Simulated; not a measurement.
# Sn2S6Li4, r2SCAN: a self-consistent calculation at fixed positions

Program: an electronic-structure code (development build), plane waves with its own PAW datasets. The cell is a known structure type with other elements put in, at an estimated volume, with no exact symmetry. It was generated, and needn't be a real material.

## Input

Lengths are in Å, energies in eV and positions fractional. Keys for the starting density, mixing and convergence are left out.

```yaml
crystal:
  lattice:
    - [-0.03134254, 6.88305709, 0.08365277]
    - [5.9329532, -3.46873275, -0.04631675]
    - [3.78214212, -0.09462466, -6.30401323]
  atoms:
    - { symbol: Sn, position: [0.18366, 0.509876, 0.824234] }
    - { symbol: Sn, position: [0.305731, 0.465045, 0.343977] }
    - { symbol: S, position: [0.173293, 0.204417, 0.750174] }
    - { symbol: S, position: [0.028031, 0.216743, 0.230076] }
    - { symbol: S, position: [0.534218, 0.86016, 0.694759] }
    - { symbol: S, position: [0.339598, 0.900021, 0.216048] }
    - { symbol: S, position: [0.866201, 0.547415, 0.733774] }
    - { symbol: S, position: [0.717865, 0.55705, 0.236209] }
    - { symbol: Li, position: [0.507546, 0.126541, 0.826531] }
    - { symbol: Li, position: [0.613549, 0.103728, 0.334028] }
    - { symbol: Li, position: [0.795785, 0.756011, 0.901455] }
    - { symbol: Li, position: [0.975128, 0.783605, 0.369683] }
kpoints:
  mp_grid: { grid: [3, 4, 3], shift: [0.5, 0.0, 0.0] }
magnetization:
  spin_polarized: false
scf:
  occupations: { method: methfessel_paxton, width: 0.0331 }
  lower_state_search: "off"
hamiltonian:
  pseudopotentials: { kind: paw }
  xc: r2scan
basis:
  ecutwfc: 500
```

## Result

- Free energy: -18343.7042 eV per cell, -1528.6420 eV per atom (its zero depends on the PAW datasets)
- Energy extrapolated to zero smearing: -18343.7042 eV per cell
- Valence electrons: 76
- k-points at the start of the run: 19
- Spin: not polarised

Electrons near each atom are the smooth valence density's integral over a sphere (radii in Å: Sn 1.40, S 1.32, Li 1.40). The spheres may overlap, only waves up to 11 Å⁻¹ are summed, and the values aren't ionic charges.

| Atom | Electrons |
|---|---|
| Sn 1 | 12.53 |
| Sn 2 | 12.21 |
| S 3 | 5.38 |
| S 4 | 5.44 |
| S 5 | 5.56 |
| S 6 | 5.33 |
| S 7 | 5.40 |
| S 8 | 5.32 |
| Li 9 | 2.71 |
| Li 10 | 3.11 |
| Li 11 | 3.07 |
| Li 12 | 3.15 |

Long-wave Fourier components of the smooth valence density, as its integral over the cell times exp(-iG·r), in electrons:

| h k l | d, Å | Re | Im |
|---|---|---|---|
| 0 0 1 | 6.300 | -1.15 | 0.23 |
| 1 0 0 | 5.707 | 1.38 | -16.6 |
| 1 -1 0 | 5.682 | 0.15 | 14.7 |
| 0 1 1 | 5.605 | -1.96 | -1.36 |
| 0 1 0 | 5.072 | -17.6 | 0.40 |
| 1 -1 -1 | 5.069 | -0.70 | 5.99 |
| 1 0 1 | 4.944 | 4.15 | 6.03 |
| 1 0 -1 | 3.756 | 3.15 | -3.47 |
| 1 -1 1 | 3.691 | -5.11 | -7.86 |
| 0 1 2 | 3.647 | 9.85 | -11.4 |
| 2 -1 0 | 3.441 | 25.0 | -0.78 |
| 1 -2 -1 | 3.436 | 7.52 | -24.1 |
| 1 1 1 | 3.407 | -5.33 | -15.8 |
| 0 1 -1 | 3.222 | 2.29 | 2.21 |

This state isn't known to be the ground state.
